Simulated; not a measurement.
# Ta2Al2O8, r2SCAN: a self-consistent calculation at fixed positions

Program: an electronic-structure code (development build), plane waves with its own PAW datasets. The cell is a slab in vacuum. It was generated, and needn't be a real material.

## Input

Lengths are in Å, energies in eV and positions fractional. Keys for the starting density, mixing and convergence are left out.

```yaml
crystal:
  lattice:
    - [6.620173, 0.0, 0.0]
    - [2.092318, -7.987031, 0.0]
    - [0.0, 0.0, 19.35277971]
  atoms:
    - { symbol: Ta, position: [0.767543, 0.200755, 0.43921339] }
    - { symbol: Ta, position: [0.273528, 0.641174, 0.4878623] }
    - { symbol: Al, position: [0.219297, 0.283362, 0.47557541] }
    - { symbol: Al, position: [0.828507, 0.55103, 0.44616393] }
    - { symbol: O, position: [0.492786, 0.223826, 0.45181958] }
    - { symbol: O, position: [0.56057, 0.612546, 0.47227387] }
    - { symbol: O, position: [0.90924, 0.351487, 0.4983444] }
    - { symbol: O, position: [0.239391, 0.152757, 0.56078661] }
    - { symbol: O, position: [0.225638, 0.803556, 0.55262645] }
    - { symbol: O, position: [0.92904, 0.688563, 0.50821847] }
    - { symbol: O, position: [0.858646, 0.057721, 0.51829441] }
    - { symbol: O, position: [0.286378, 0.444121, 0.54171567] }
kpoints:
  mp_grid: { grid: [3, 3, 1], shift: [0.0, 0.0, 0.0] }
magnetization:
  spin_polarized: false
scf:
  occupations: { method: fermi_dirac }
  lower_state_search: "off"
hamiltonian:
  pseudopotentials: { kind: paw }
  xc: r2scan
efield:
  axis: 3
  dipole_correction: true
basis:
  ecutwfc: 500
```

## Result

- Free energy: -25509.7703 eV per cell, -2125.8142 eV per atom (its zero depends on the PAW datasets)
- Energy extrapolated to zero smearing: -25509.5956 eV per cell
- Valence electrons: 80
- k-points at the start of the run: 5
- Spin: not polarised

Electrons near each atom are the smooth valence density's integral over a sphere (radii in Å: Ta 1.40, Al 1.40, O 0.95). The spheres may overlap, only waves up to 11 Å⁻¹ are summed, and the values aren't ionic charges.

| Atom | Electrons |
|---|---|
| Ta 1 | 11.58 |
| Ta 2 | 11.91 |
| Al 3 | 2.79 |
| Al 4 | 2.98 |
| O 5 | 5.83 |
| O 6 | 5.79 |
| O 7 | 5.67 |
| O 8 | 5.28 |
| O 9 | 5.56 |
| O 10 | 5.51 |
| O 11 | 5.43 |
| O 12 | 5.64 |

Long-wave Fourier components of the smooth valence density, as its integral over the cell times exp(-iG·r), in electrons:

| h k l | d, Å | Re | Im |
|---|---|---|---|
| 0 0 1 | 19.353 | -76.3 | -2.82 |
| 0 0 2 | 9.676 | 66.3 | 4.62 |
| 0 1 0 | 7.987 | -10.2 | -7.96 |
| 0 1 1 | 7.383 | 6.20 | 8.34 |
| 0 1 -1 | 7.383 | 14.3 | 5.16 |
| 0 0 3 | 6.451 | -52.3 | -5.01 |
| 1 0 0 | 6.404 | 3.38 | -5.08 |
| 0 1 2 | 6.160 | -3.27 | -6.38 |
| 0 1 -2 | 6.160 | -17.5 | -0.59 |
| 1 0 1 | 6.080 | 4.95 | 7.60 |
| 1 0 -1 | 6.080 | -11.8 | 2.29 |
| 1 1 0 | 5.759 | 17.9 | 8.59 |
| 1 1 1 | 5.520 | -16.0 | -11.8 |
| 1 1 -1 | 5.520 | -18.1 | -5.00 |

This state isn't known to be the ground state.
